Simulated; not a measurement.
# InTlSe2, PBE: a self-consistent calculation at fixed positions

Program: an electronic-structure code (development build), plane waves with its own PAW datasets. The cell is a known structure type with other elements put in, then strained and with its atoms displaced. It was generated, and needn't be a real material.

## Input

Lengths are in Å, energies in eV and positions fractional. Keys for the starting density, mixing and convergence are left out.

```yaml
crystal:
  lattice:
    - [0.02782, -1.965215, 3.35397]
    - [0.844793, -1.723718, -3.344916]
    - [7.660301, 0.12967, 0.143853]
  atoms:
    - { symbol: In, position: [0.473198, 0.987917, 0.501072] }
    - { symbol: Tl, position: [0.005297, 0.020214, 0.992421] }
    - { symbol: Se, position: [0.760749, 0.554489, 0.686005] }
    - { symbol: Se, position: [0.225106, 0.457039, 0.29453] }
kpoints:
  mp_grid: { grid: [6, 6, 3], shift: [0.5, 0.5, 0.0] }
magnetization:
  spin_polarized: false
scf:
  occupations: { method: methfessel_paxton, width: 0.0473 }
  lower_state_search: "off"
hamiltonian:
  pseudopotentials: { kind: paw }
  xc: pbe
basis:
  ecutwfc: 420
```

## Result

- Free energy: -27981.5188 eV per cell, -6995.3797 eV per atom (its zero depends on the PAW datasets)
- Energy extrapolated to zero smearing: -27981.5188 eV per cell
- Valence electrons: 58
- k-points at the start of the run: 54
- Spin: not polarised

Electrons near each atom are the smooth valence density's integral over a sphere (radii in Å: In 1.40, Tl 1.40, Se 1.40). The spheres may overlap, only waves up to 11 Å⁻¹ are summed, and the values aren't ionic charges.

| Atom | Electrons |
|---|---|
| In 1 | 11.60 |
| Tl 2 | 11.23 |
| Se 3 | 15.20 |
| Se 4 | 15.13 |

Long-wave Fourier components of the smooth valence density, as the integral over the cell of the density times exp(-iG·r), in electrons:

| h k l | d, Å | Re | Im |
|---|---|---|---|
| 0 0 1 | 7.442 | -10.1 | -0.01 |
| 0 0 2 | 3.721 | -1.84 | -1.63 |
| 1 -1 0 | 3.357 | 3.99 | 0.32 |
| 1 0 0 | 3.286 | 2.17 | -1.48 |
| 0 1 1 | 3.230 | 0.26 | -1.12 |
| 0 1 0 | 3.198 | -6.44 | 0.46 |
| 1 -1 -1 | 3.191 | -7.22 | 0.68 |
| 1 0 1 | 3.174 | -6.81 | -0.94 |
| 1 -1 1 | 2.944 | 32.5 | 4.22 |
| 1 0 -1 | 2.863 | 32.7 | 0.40 |
| 0 1 2 | 2.773 | 32.5 | 1.90 |
| 0 1 -1 | 2.714 | 11.5 | -2.84 |
| 1 0 2 | 2.653 | 10.0 | 1.13 |
| 1 -1 -2 | 2.637 | 8.68 | -1.11 |

This state isn't known to be the ground state.
